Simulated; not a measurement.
# NaScO2, PBE: a self-consistent calculation at fixed positions

Program: an electronic-structure code (development build), plane waves with its own PAW datasets. The cell matches entry 1537430 of the Crystallography Open Database, at 0.994 times its volume per atom.

## Input

Lengths are in Å, energies in eV and positions fractional. Keys for the starting density, mixing and convergence are left out.

```yaml
crystal:
  lattice:
    - [3.159705, 0.0, 0.0]
    - [-1.579853, 2.736388, 0.0]
    - [0.0, -1.824256, 5.412547]
  atoms:
    - { symbol: Na, position: [0.5, 0.0, 0.5] }
    - { symbol: Sc, position: [0.0, 0.0, 0.0] }
    - { symbol: O, position: [0.262, 0.524, 0.786] }
    - { symbol: O, position: [0.738, 0.476, 0.214] }
kpoints:
  mp_grid: { grid: [7, 7, 4], shift: [0.0, 0.5, 0.0] }
magnetization:
  spin_polarized: false
scf:
  occupations: { method: cold, width: 0.235 }
  lower_state_search: "off"
hamiltonian:
  pseudopotentials: { kind: paw }
  xc: pbe
basis:
  ecutwfc: 420
```

## Result

- Free energy: -4763.4802 eV per cell, -1190.8700 eV per atom (its zero depends on the PAW datasets)
- Energy extrapolated to zero smearing: -4763.4802 eV per cell
- Valence electrons: 32
- k-points at the start of the run: 60
- Spin: not polarised

Electrons near each atom are the smooth valence density's integral over a sphere (radii in Å: Na 1.40, Sc 1.40, O 0.95). The spheres may overlap, only waves up to 11 Å⁻¹ are summed, and the values aren't ionic charges.

| Atom | Electrons |
|---|---|
| Na 1 | 8.51 |
| Sc 2 | 9.96 |
| O 3 | 5.70 |
| O 4 | 5.70 |

Long-wave Fourier components of the smooth valence density, as its integral over the cell times exp(-iG·r), in electrons:

| h k l | d, Å | Re | Im |
|---|---|---|---|
| 0 0 1 | 5.412 | 3.43 | 0.00 |
| 0 0 2 | 2.706 | 4.55 | 0.00 |
| 0 1 -1 | 2.698 | -1.30 | 0.00 |
| 1 0 0 | 2.698 | -1.30 | 0.00 |
| 1 -1 0 | 2.698 | -1.30 | 0.00 |
| 0 1 0 | 2.593 | 3.70 | 0.00 |
| 1 0 -1 | 2.593 | 3.70 | 0.00 |
| 1 -1 1 | 2.593 | 3.70 | 0.00 |
| 0 1 -2 | 2.269 | 17.5 | 0.00 |
| 1 0 1 | 2.269 | 17.5 | 0.00 |
| 1 -1 -1 | 2.269 | 17.5 | 0.00 |
| 0 1 1 | 2.093 | -3.55 | 0.00 |
| 1 0 -2 | 2.093 | -3.55 | 0.00 |
| 1 -1 2 | 2.093 | -3.55 | 0.00 |

This state isn't known to be the ground state.
